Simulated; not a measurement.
# K2As2Sn2, r2SCAN: a self-consistent calculation at fixed positions

Program: an electronic-structure code (development build), plane waves with its own PAW datasets. The cell matches entry 1540290 of the Crystallography Open Database, at 0.971 times its volume per atom.

## Input

Lengths are in Å, energies in eV and positions fractional. Keys for the starting density, mixing and convergence are left out.

```yaml
crystal:
  lattice:
    - [4.062467, 0.0, 0.0]
    - [-2.031234, 3.518204, 0.0]
    - [0.0, 0.0, 12.717487]
  atoms:
    - { symbol: K, position: [0.3333, 0.6667, 0.0] }
    - { symbol: K, position: [0.6666, 0.3333, 0.5] }
    - { symbol: As, position: [0.3333, 0.6667, 0.6709] }
    - { symbol: As, position: [0.6666, 0.3333, 0.1709] }
    - { symbol: Sn, position: [0.0, 0.0, 0.2742] }
    - { symbol: Sn, position: [0.0, 0.0, 0.7742] }
kpoints:
  mp_grid: { grid: [5, 5, 2], shift: [0.0, 0.0, 0.0] }
magnetization:
  spin_polarized: false
scf:
  occupations: { method: fermi_dirac }
  lower_state_search: "off"
hamiltonian:
  pseudopotentials: { kind: paw }
  xc: r2scan
basis:
  ecutwfc: 500
```

## Result

- Free energy: -24894.2746 eV per cell, -4149.0458 eV per atom (its zero depends on the PAW datasets)
- Energy extrapolated to zero smearing: -24894.2741 eV per cell
- Valence electrons: 76
- k-points at the start of the run: 18
- Spin: not polarised

Electrons near each atom are the smooth valence density's integral over a sphere (radii in Å: K 1.40, As 1.40, Sn 1.40). The spheres may overlap, only waves up to 11 Å⁻¹ are summed, and the values aren't ionic charges.

| Atom | Electrons |
|---|---|
| K 1 | 7.86 |
| K 2 | 7.86 |
| As 3 | 14.15 |
| As 4 | 14.15 |
| Sn 5 | 12.24 |
| Sn 6 | 12.24 |

Long-wave Fourier components of the smooth valence density, as its integral over the cell times exp(-iG·r), in electrons:

| h k l | d, Å | Re | Im |
|---|---|---|---|
| 0 0 2 | 6.359 | -22.8 | -15.5 |
| 0 1 0 | 3.518 | 1.68 | 0.00 |
| 1 0 0 | 3.518 | 1.68 | -0.01 |
| 1 -1 0 | 3.518 | 1.68 | -0.01 |
| 0 1 1 | 3.391 | -16.7 | 0.61 |
| 0 1 -1 | 3.391 | 16.7 | 0.61 |
| 1 0 1 | 3.391 | 16.7 | -0.61 |
| 1 0 -1 | 3.391 | -16.7 | -0.62 |
| 1 -1 1 | 3.391 | -16.7 | 0.61 |
| 1 -1 -1 | 3.391 | 16.7 | 0.62 |
| 0 0 4 | 3.179 | 15.7 | 9.19 |
| 0 1 2 | 3.078 | -15.5 | 13.8 |
| 0 1 -2 | 3.078 | -15.5 | -13.8 |
| 1 0 2 | 3.078 | -15.5 | 13.8 |

This state isn't known to be the ground state.
